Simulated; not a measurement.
# Bi2V2O8, BLYP: a self-consistent calculation at fixed positions

Program: an electronic-structure code (development build), plane waves with its own PAW datasets. The cell is disordered. It was generated, and needn't be a real material.

## Input

Lengths are in Å, energies in eV and positions fractional. Keys for the starting density, mixing and convergence are left out.

```yaml
crystal:
  lattice:
    - [6.44639, -1.01702, -0.729586]
    - [0.222648, 5.810245, -0.584863]
    - [-0.406739, -0.436314, 4.500341]
  atoms:
    - { symbol: Bi, position: [0.47217, 0.659875, 0.606832] }
    - { symbol: Bi, position: [0.786276, 0.902458, 0.323578] }
    - { symbol: V, position: [0.848762, 0.413443, 0.389222] }
    - { symbol: V, position: [0.163418, 0.524969, 0.995162] }
    - { symbol: O, position: [0.545157, 0.531028, 0.08802] }
    - { symbol: O, position: [0.192061, 0.088131, 0.323966] }
    - { symbol: O, position: [0.404396, 0.907369, 0.222207] }
    - { symbol: O, position: [0.411871, 0.271904, 0.213404] }
    - { symbol: O, position: [0.569085, 0.087357, 0.840812] }
    - { symbol: O, position: [0.78454, 0.562627, 0.909372] }
    - { symbol: O, position: [0.141174, 0.811582, 0.478786] }
    - { symbol: O, position: [0.939963, 0.869508, 0.860957] }
kpoints:
  mp_grid: { grid: [3, 3, 4], shift: [0.5, 0.5, 0.0] }
magnetization:
  spin_polarized: false
scf:
  occupations: { method: fermi_dirac, width: 0.0557 }
  lower_state_search: "off"
hamiltonian:
  pseudopotentials: { kind: paw }
  xc: blyp
basis:
  ecutwfc: 420
```

## Result

- Free energy: -35216.2757 eV per cell, -2934.6896 eV per atom (its zero depends on the PAW datasets)
- Energy extrapolated to zero smearing: -35216.2140 eV per cell
- Valence electrons: 104
- k-points at the start of the run: 19
- Spin: not polarised

Electrons near each atom are the smooth valence density's integral over a sphere (radii in Å: Bi 1.40, V 1.40, O 0.95). The spheres may overlap, only waves up to 11 Å⁻¹ are summed, and the values aren't ionic charges.

| Atom | Electrons |
|---|---|
| Bi 1 | 12.68 |
| Bi 2 | 12.67 |
| V 3 | 11.60 |
| V 4 | 11.54 |
| O 5 | 5.53 |
| O 6 | 5.25 |
| O 7 | 5.40 |
| O 8 | 5.32 |
| O 9 | 5.33 |
| O 10 | 5.47 |
| O 11 | 5.41 |
| O 12 | 5.38 |

Long-wave Fourier components of the smooth valence density, as its integral over the cell times exp(-iG·r), in electrons:

| h k l | d, Å | Re | Im |
|---|---|---|---|
| 1 0 0 | 6.385 | -4.92 | 5.32 |
| 0 1 0 | 5.666 | -8.22 | 17.2 |
| 1 -1 0 | 4.586 | 1.39 | 0.58 |
| 0 0 1 | 4.351 | -1.09 | -15.9 |
| 1 0 -1 | 4.007 | -0.90 | -2.17 |
| 1 1 0 | 3.959 | -0.88 | 0.28 |
| 0 1 -1 | 3.895 | -1.02 | 2.09 |
| 1 1 -1 | 3.460 | -5.44 | 11.1 |
| 1 0 1 | 3.289 | -2.00 | -5.84 |
| 1 -1 1 | 3.204 | -3.88 | -3.28 |
| 2 0 0 | 3.193 | -0.93 | 6.97 |
| 0 1 1 | 3.131 | -15.5 | -8.51 |
| 1 -1 -1 | 3.111 | 4.57 | 1.85 |
| 2 -1 0 | 2.975 | -1.81 | -2.25 |

This state isn't known to be the ground state.
